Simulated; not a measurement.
# Sn2Cl2, PBEsol: a self-consistent calculation at fixed positions

Program: an electronic-structure code (development build), plane waves with its own PAW datasets. The cell is a known structure type with other elements put in, then strained and with its atoms displaced. It was generated, and needn't be a real material.

## Input

Lengths are in Å, energies in eV and positions fractional. Keys for the starting density, mixing and convergence are left out.

```yaml
crystal:
  lattice:
    - [-0.006454, 4.538662, 0.005179]
    - [4.578734, -0.006454, -0.005462]
    - [2.292809, 2.259781, -5.666213]
  atoms:
    - { symbol: Sn, position: [0.113793, 0.141137, 0.765555] }
    - { symbol: Sn, position: [0.905481, 0.889552, 0.23026] }
    - { symbol: Cl, position: [0.345588, 0.332652, 0.311097] }
    - { symbol: Cl, position: [0.646033, 0.637122, 0.692658] }
kpoints:
  mp_grid: { grid: [4, 4, 3], shift: [0.0, 0.5, 0.0] }
magnetization:
  spin_polarized: false
scf:
  occupations: { method: fermi_dirac, width: 0.102 }
  lower_state_search: "off"
hamiltonian:
  pseudopotentials: { kind: paw }
  xc: pbesol
basis:
  ecutwfc: 420
```

## Result

- Free energy: -14021.6241 eV per cell, -3505.4060 eV per atom (its zero depends on the PAW datasets)
- Energy extrapolated to zero smearing: -14021.5844 eV per cell
- Valence electrons: 42
- k-points at the start of the run: 24
- Spin: not polarised

Electrons near each atom are the smooth valence density's integral over a sphere (radii in Å: Sn 1.40, Cl 1.28). The spheres may overlap, only waves up to 11 Å⁻¹ are summed, and the values aren't ionic charges.

| Atom | Electrons |
|---|---|
| Sn 1 | 12.10 |
| Sn 2 | 12.09 |
| Cl 3 | 6.13 |
| Cl 4 | 6.12 |

Long-wave Fourier components of the smooth valence density, as its integral over the cell times exp(-iG·r), in electrons:

| h k l | d, Å | Re | Im |
|---|---|---|---|
| 0 0 1 | 5.666 | -1.51 | 0.08 |
| 0 1 1 | 4.249 | 10.6 | -1.78 |
| 0 1 0 | 4.242 | 8.68 | -1.91 |
| 1 0 0 | 4.217 | 10.4 | -1.12 |
| 1 0 1 | 4.210 | 8.80 | -0.75 |
| 1 -1 0 | 3.228 | 24.6 | 0.08 |
| 1 1 1 | 3.219 | 24.5 | -1.62 |
| 0 1 2 | 2.917 | -1.73 | 1.06 |
| 0 1 -1 | 2.910 | -3.31 | 1.78 |
| 1 0 -1 | 2.907 | -1.58 | 0.84 |
| 1 0 2 | 2.900 | -3.46 | 0.36 |
| 0 0 2 | 2.833 | -19.6 | -0.27 |
| 1 -1 -1 | 2.809 | 1.52 | 0.21 |
| 1 -1 1 | 2.801 | -2.70 | 0.18 |

This state isn't known to be the ground state.
